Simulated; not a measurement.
# Mn3O8Ca2, a composed functional: a self-consistent calculation at fixed positions

Program: an electronic-structure code (development build), plane waves with its own PAW datasets. The cell matches entry 2106826 of the Crystallography Open Database, at 1.014 times its volume per atom.

## Input

Lengths are in Å, energies in eV and positions fractional. Keys for the starting density, mixing and convergence are left out.

```yaml
crystal:
  lattice:
    - [0.0, 5.879142, 0.0]
    - [5.533487, -2.939571, 0.0]
    - [1.676384, 0.0, -4.674244]
  atoms:
    - { symbol: Mn, position: [0.25914, 0.0, 0.0] }
    - { symbol: Mn, position: [0.74086, 0.0, 0.0] }
    - { symbol: O, position: [0.60385, 0.2077, 0.03742] }
    - { symbol: O, position: [0.39615, 0.7923, 0.96258] }
    - { symbol: Ca, position: [0.72442, 0.44884, 0.33407] }
    - { symbol: Ca, position: [0.27558, 0.55116, 0.66593] }
    - { symbol: Mn, position: [0.0, 0.0, 0.5] }
    - { symbol: O, position: [0.32217, 0.20118, 0.60829] }
    - { symbol: O, position: [0.12099, 0.79882, 0.39171] }
    - { symbol: O, position: [0.67783, 0.79882, 0.39171] }
    - { symbol: O, position: [0.87901, 0.20118, 0.60829] }
    - { symbol: O, position: [0.09726, 0.19452, 0.09798] }
    - { symbol: O, position: [0.90274, 0.80548, 0.90202] }
kpoints:
  mp_grid: { grid: [4, 4, 4], shift: [0.0, 0.0, 0.5] }
magnetization:
  spin_polarized: false
scf:
  occupations: { method: methfessel_paxton, width: 0.0628 }
  lower_state_search: "off"
hamiltonian:
  pseudopotentials: { kind: paw }
  xc: { exchange: r2scan, correlation: pbe }
basis:
  ecutwfc: 500
```

## Result

- Free energy: -19908.3099 eV per cell, -1531.4085 eV per atom (its zero depends on the PAW datasets)
- Energy extrapolated to zero smearing: -19908.3096 eV per cell
- Valence electrons: 113
- k-points at the start of the run: 20
- Spin: not polarised

Electrons near each atom are the smooth valence density's integral over a sphere (radii in Å: Mn 1.40, O 0.95, Ca 1.40). The spheres may overlap, only waves up to 11 Å⁻¹ are summed, and the values aren't ionic charges.

| Atom | Electrons |
|---|---|
| Mn 1 | 15.72 |
| Mn 2 | 15.72 |
| O 3 | 5.71 |
| O 4 | 5.71 |
| Ca 5 | 8.59 |
| Ca 6 | 8.59 |
| Mn 7 | 15.82 |
| O 8 | 5.75 |
| O 9 | 5.75 |
| O 10 | 5.75 |
| O 11 | 5.75 |
| O 12 | 5.73 |
| O 13 | 5.73 |

Long-wave Fourier components of the smooth valence density, as its integral over the cell times exp(-iG·r), in electrons:

| h k l | d, Å | Re | Im |
|---|---|---|---|
| 0 1 0 | 5.209 | 37.1 | 0.00 |
| 1 0 0 | 5.120 | 12.2 | 0.00 |
| 1 -1 0 | 5.120 | 12.2 | 0.00 |
| 0 0 1 | 4.674 | 7.37 | 0.00 |
| 0 1 1 | 4.268 | 20.3 | 0.00 |
| 1 0 1 | 3.778 | -4.26 | 0.00 |
| 1 -1 -1 | 3.778 | -4.26 | 0.00 |
| 1 0 -1 | 3.198 | -23.5 | 0.00 |
| 1 -1 1 | 3.198 | -23.5 | 0.00 |
| 0 1 -1 | 3.010 | 15.3 | 0.00 |
| 1 1 0 | 2.990 | 14.2 | 0.00 |
| 1 -2 0 | 2.990 | 14.2 | 0.00 |
| 2 -1 0 | 2.940 | 2.29 | 0.00 |
| 1 1 1 | 2.936 | -21.3 | 0.00 |

This state isn't known to be the ground state.
